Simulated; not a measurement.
# PdI2Cs2Br4, a composed functional: a self-consistent calculation at fixed positions

Program: an electronic-structure code (development build), plane waves with its own PAW datasets. The cell is a slab in vacuum. It was generated, and needn't be a real material.

## Input

Lengths are in Å, energies in eV and positions fractional. Keys for the starting density, mixing and convergence are left out.

```yaml
crystal:
  lattice:
    - [7.162473, 0.0, 0.0]
    - [-2.89936, 7.080669, 0.0]
    - [0.0, 0.0, 16.120602]
  atoms:
    - { symbol: Pd, position: [0.597529, 0.450488, 0.355326] }
    - { symbol: I, position: [0.257172, 0.749209, 0.090882] }
    - { symbol: I, position: [0.37229, 0.586717, 0.18676] }
    - { symbol: Cs, position: [0.941864, 0.088139, 0.254327] }
    - { symbol: Cs, position: [0.686195, 0.342004, 0.051259] }
    - { symbol: Br, position: [0.169384, 0.22996, 0.05235] }
    - { symbol: Br, position: [0.722879, 0.848311, 0.025853] }
    - { symbol: Br, position: [0.508731, 0.123171, 0.255261] }
    - { symbol: Br, position: [0.931465, 0.565865, 0.260492] }
kpoints:
  mp_grid: { grid: [3, 3, 1], shift: [0.0, 0.0, 0.0] }
magnetization:
  spin_polarized: false
scf:
  occupations: { method: cold, width: 0.0358 }
  lower_state_search: "off"
hamiltonian:
  pseudopotentials: { kind: paw }
  xc: { exchange: { rpw86: 0.43, pbe: 0.57 }, correlation: lda }
basis:
  ecutwfc: 420
```

## Result

- Free energy: -45107.2950 eV per cell, -5011.9217 eV per atom (its zero depends on the PAW datasets)
- Energy extrapolated to zero smearing: -45107.2950 eV per cell
- Valence electrons: 98
- k-points at the start of the run: 5
- Spin: not polarised

Electrons near each atom are the smooth valence density's integral over a sphere (radii in Å: Pd 1.40, I 1.40, Cs 1.40, Br 1.40). The spheres may overlap, only waves up to 11 Å⁻¹ are summed, and the values aren't ionic charges.

| Atom | Electrons |
|---|---|
| Pd 1 | 16.91 |
| I 2 | 15.27 |
| I 3 | 15.29 |
| Cs 4 | 6.69 |
| Cs 5 | 6.68 |
| Br 6 | 6.01 |
| Br 7 | 5.96 |
| Br 8 | 6.04 |
| Br 9 | 6.02 |

Long-wave Fourier components of the smooth valence density, as its integral over the cell times exp(-iG·r), in electrons:

| h k l | d, Å | Re | Im |
|---|---|---|---|
| 0 0 1 | 16.121 | 30.1 | -66.4 |
| 0 0 2 | 8.060 | -11.6 | -17.6 |
| 0 1 0 | 7.081 | -23.4 | 5.52 |
| 1 0 0 | 6.628 | -19.3 | -4.11 |
| 0 1 1 | 6.483 | 8.11 | 32.1 |
| 0 1 -1 | 6.483 | 2.17 | -7.32 |
| 1 -1 0 | 6.136 | -0.13 | 0.16 |
| 1 0 1 | 6.130 | -1.55 | -1.13 |
| 1 0 -1 | 6.130 | 6.57 | -30.3 |
| 1 -1 1 | 5.735 | -10.6 | 15.4 |
| 1 -1 -1 | 5.735 | -10.7 | 14.8 |
| 0 0 3 | 5.373 | 12.5 | -10.2 |
| 0 1 2 | 5.320 | 26.3 | -2.63 |
| 0 1 -2 | 5.320 | -8.92 | 7.70 |

This state isn't known to be the ground state.
